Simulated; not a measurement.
# Se4HgIn2, HSE06: a self-consistent calculation at fixed positions

Program: an electronic-structure code (development build), plane waves with its own PAW datasets. The cell is a known structure type with other elements put in, at an estimated volume, with no exact symmetry. It was generated, and needn't be a real material.

## Input

Lengths are in Å, energies in eV and positions fractional. Keys for the starting density, mixing and convergence are left out.

```yaml
crystal:
  lattice:
    - [0.27121089, 5.69164314, 0.1568375]
    - [5.57535956, 0.27121089, 0.00584802]
    - [2.91729934, 2.82088908, -5.69881904]
  atoms:
    - { symbol: Se, position: [0.368968, 0.384036, 0.707875] }
    - { symbol: Se, position: [0.557933, 0.048886, 0.295461] }
    - { symbol: Se, position: [0.846183, 0.852791, 0.722034] }
    - { symbol: Se, position: [0.167515, 0.601016, 0.223413] }
    - { symbol: Hg, position: [0.034369, 0.996275, 0.051989] }
    - { symbol: In, position: [0.719606, 0.250171, 0.492651] }
    - { symbol: In, position: [0.515204, 0.520667, 0.974642] }
kpoints:
  mp_grid: { grid: [2, 3, 2], shift: [0, 0, 0] }
magnetization:
  spin_polarized: false
scf:
  occupations: { method: fermi_dirac }
hamiltonian:
  pseudopotentials: { kind: paw }
  xc: hse06
basis:
  ecutwfc: 420
```

## Result

The hybrid ran on the mesh above. Its free energy and density were then corrected to a 4×4×3 mesh, by adding the change that a PBE run showed between the two meshes.

- Free energy: -46902.4084 eV per cell, -6700.3441 eV per atom (its zero depends on the PAW datasets)
- Valence electrons: 110
- k-points at the start of the run: 8
- Spin: not polarised

Electrons near each atom are the smooth valence density's integral over a sphere (radii in Å: Se 1.40, Hg 1.40, In 1.40). The spheres may overlap, only waves up to 11 Å⁻¹ are summed, and the values aren't ionic charges.

| Atom | Electrons |
|---|---|
| Se 1 | 15.27 |
| Se 2 | 15.04 |
| Se 3 | 15.34 |
| Se 4 | 15.56 |
| Hg 5 | 18.79 |
| In 6 | 11.77 |
| In 7 | 11.85 |

Long-wave Fourier components of the smooth valence density, as the integral over the cell of the density times exp(-iG·r), in electrons:

| h k l | d, Å | Re | Im |
|---|---|---|---|
| 0 0 1 | 5.774 | 8.37 | -4.16 |
| 1 0 0 | 5.201 | -3.64 | 1.74 |
| 0 1 1 | 5.010 | 2.82 | 4.57 |
| 0 1 0 | 5.003 | 6.47 | -2.63 |
| 1 0 1 | 4.979 | 3.63 | -17.5 |
| 1 1 1 | 4.172 | 13.1 | -11.7 |
| 1 -1 0 | 3.789 | 15.4 | 2.58 |
| 1 1 0 | 3.446 | 18.6 | 39.7 |
| 1 1 2 | 3.320 | 44.0 | -48.6 |
| 1 0 -1 | 3.269 | 18.6 | -10.2 |
| 1 -1 -1 | 3.225 | 21.7 | -41.9 |
| 0 1 2 | 3.167 | 7.28 | -11.6 |
| 0 1 -1 | 3.161 | -0.03 | 19.7 |
| 1 -1 1 | 3.114 | 26.2 | 39.2 |

This state isn't known to be the ground state.
